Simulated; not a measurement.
# O4K2Ru2, r2SCAN: a self-consistent calculation at fixed positions

Program: an electronic-structure code (development build), plane waves with its own PAW datasets. The cell is a known structure type with other elements put in, at an estimated volume. It was generated, and needn't be a real material.

## Input

Lengths are in Å, energies in eV and positions fractional. Keys for the starting density, mixing and convergence are left out.

```yaml
crystal:
  lattice:
    - [3.915692, 0.0, 0.0]
    - [0.0, 3.915692, 0.0]
    - [0.0, 0.0, 8.12524]
  atoms:
    - { symbol: O, position: [0.75, 0.25, 0.0] }
    - { symbol: O, position: [0.25, 0.75, 0.0] }
    - { symbol: K, position: [0.25, 0.25, 0.6598] }
    - { symbol: K, position: [0.75, 0.75, 0.3402] }
    - { symbol: Ru, position: [0.25, 0.25, 0.0768] }
    - { symbol: Ru, position: [0.75, 0.75, 0.9232] }
    - { symbol: O, position: [0.25, 0.25, 0.3188] }
    - { symbol: O, position: [0.75, 0.75, 0.6812] }
kpoints:
  mp_grid: { grid: [5, 5, 3], shift: [0.5, 0.5, 0.5] }
magnetization:
  spin_polarized: false
scf:
  occupations: { method: cold, width: 0.1885 }
  lower_state_search: "off"
hamiltonian:
  pseudopotentials: { kind: paw }
  xc: r2scan
basis:
  ecutwfc: 500
```

## Result

- Free energy: -17136.9808 eV per cell, -2142.1226 eV per atom (its zero depends on the PAW datasets)
- Energy extrapolated to zero smearing: -17136.9815 eV per cell
- Valence electrons: 74
- k-points at the start of the run: 12
- Spin: not polarised

Electrons near each atom are the smooth valence density's integral over a sphere (radii in Å: O 0.95, K 1.40, Ru 1.40). The spheres may overlap, only waves up to 11 Å⁻¹ are summed, and the values aren't ionic charges.

| Atom | Electrons |
|---|---|
| O 1 | 5.76 |
| O 2 | 5.76 |
| K 3 | 7.87 |
| K 4 | 7.87 |
| Ru 5 | 15.45 |
| Ru 6 | 15.45 |
| O 7 | 5.58 |
| O 8 | 5.58 |

Long-wave Fourier components of the smooth valence density, as its integral over the cell times exp(-iG·r), in electrons:

| h k l | d, Å | Re | Im |
|---|---|---|---|
| 0 0 1 | 8.125 | 24.0 | 0.00 |
| 0 0 2 | 4.063 | 11.4 | 0.00 |
| 0 1 1 | 3.527 | -9.47 | 0.00 |
| 0 1 -1 | 3.527 | 9.47 | 0.00 |
| 1 0 1 | 3.527 | -9.47 | 0.00 |
| 1 0 -1 | 3.527 | 9.47 | 0.00 |
| 0 1 2 | 2.819 | -17.0 | 0.00 |
| 0 1 -2 | 2.819 | 17.0 | 0.00 |
| 1 0 2 | 2.819 | -17.0 | 0.00 |
| 1 0 -2 | 2.819 | 17.0 | 0.00 |
| 1 1 0 | 2.769 | -27.2 | 0.00 |
| 1 -1 0 | 2.769 | 27.2 | 0.00 |
| 0 0 3 | 2.708 | 27.9 | 0.00 |
| 1 1 1 | 2.621 | 1.32 | 0.00 |

This state isn't known to be the ground state.
